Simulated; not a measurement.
# Ag5Ba, r2SCAN: a self-consistent calculation at fixed positions

Program: an electronic-structure code (development build), plane waves with its own PAW datasets. The cell is strained, with displaced atoms. It was generated, and needn't be a real material.

## Input

Lengths are in Å, energies in eV and positions fractional. Keys for the starting density, mixing and convergence are left out.

```yaml
crystal:
  lattice:
    - [5.694395, -0.175127, -0.0353]
    - [-2.998862, 4.982985, -0.013647]
    - [-0.028666, -0.029347, 4.559007]
  atoms:
    - { symbol: Ag, position: [0.495697, 0.980314, 0.457165] }
    - { symbol: Ag, position: [0.492608, 0.471587, 0.528422] }
    - { symbol: Ag, position: [0.007859, 0.540526, 0.523384] }
    - { symbol: Ba, position: [0.019974, 0.011748, 0.021222] }
    - { symbol: Ag, position: [0.331806, 0.688314, 0.971868] }
    - { symbol: Ag, position: [0.698193, 0.346417, 0.006096] }
kpoints:
  mp_grid: { grid: [4, 4, 4], shift: [0.0, 0.5, 0.0] }
magnetization:
  spin_polarized: false
scf:
  occupations: { method: gaussian, width: 0.0178 }
  lower_state_search: "off"
hamiltonian:
  pseudopotentials: { kind: paw }
  xc: r2scan
basis:
  ecutwfc: 500
```

## Result

- Free energy: -43984.5907 eV per cell, -7330.7651 eV per atom (its zero depends on the PAW datasets)
- Energy extrapolated to zero smearing: -43984.5907 eV per cell
- Valence electrons: 105
- k-points at the start of the run: 32
- Spin: not polarised

Electrons near each atom are the smooth valence density's integral over a sphere (radii in Å: Ag 1.40, Ba 1.40). The spheres may overlap, only waves up to 11 Å⁻¹ are summed, and the values aren't ionic charges.

| Atom | Electrons |
|---|---|
| Ag 1 | 18.22 |
| Ag 2 | 18.12 |
| Ag 3 | 18.26 |
| Ba 4 | 7.39 |
| Ag 5 | 18.24 |
| Ag 6 | 18.20 |

Long-wave Fourier components of the smooth valence density, as the integral over the cell of the density times exp(-iG·r), in electrons:

| h k l | d, Å | Re | Im |
|---|---|---|---|
| 1 -1 0 | 5.053 | -29.4 | -4.55 |
| 0 1 0 | 4.888 | -24.5 | 4.41 |
| 1 0 0 | 4.788 | -22.9 | -1.52 |
| 0 0 1 | 4.558 | -9.10 | 2.28 |
| 1 -1 -1 | 3.393 | 1.90 | 0.30 |
| 1 -1 1 | 3.377 | -0.62 | 5.00 |
| 0 1 -1 | 3.356 | 6.77 | 7.36 |
| 1 0 -1 | 3.331 | 3.49 | 0.71 |
| 0 1 1 | 3.312 | 2.09 | -10.7 |
| 1 0 1 | 3.273 | 8.58 | 3.99 |
| 1 -2 0 | 2.906 | 14.6 | 15.0 |
| 2 -1 0 | 2.843 | 14.6 | -4.10 |
| 1 1 0 | 2.755 | 14.4 | -0.92 |
| 2 -2 0 | 2.526 | 27.9 | -0.99 |

This state isn't known to be the ground state.
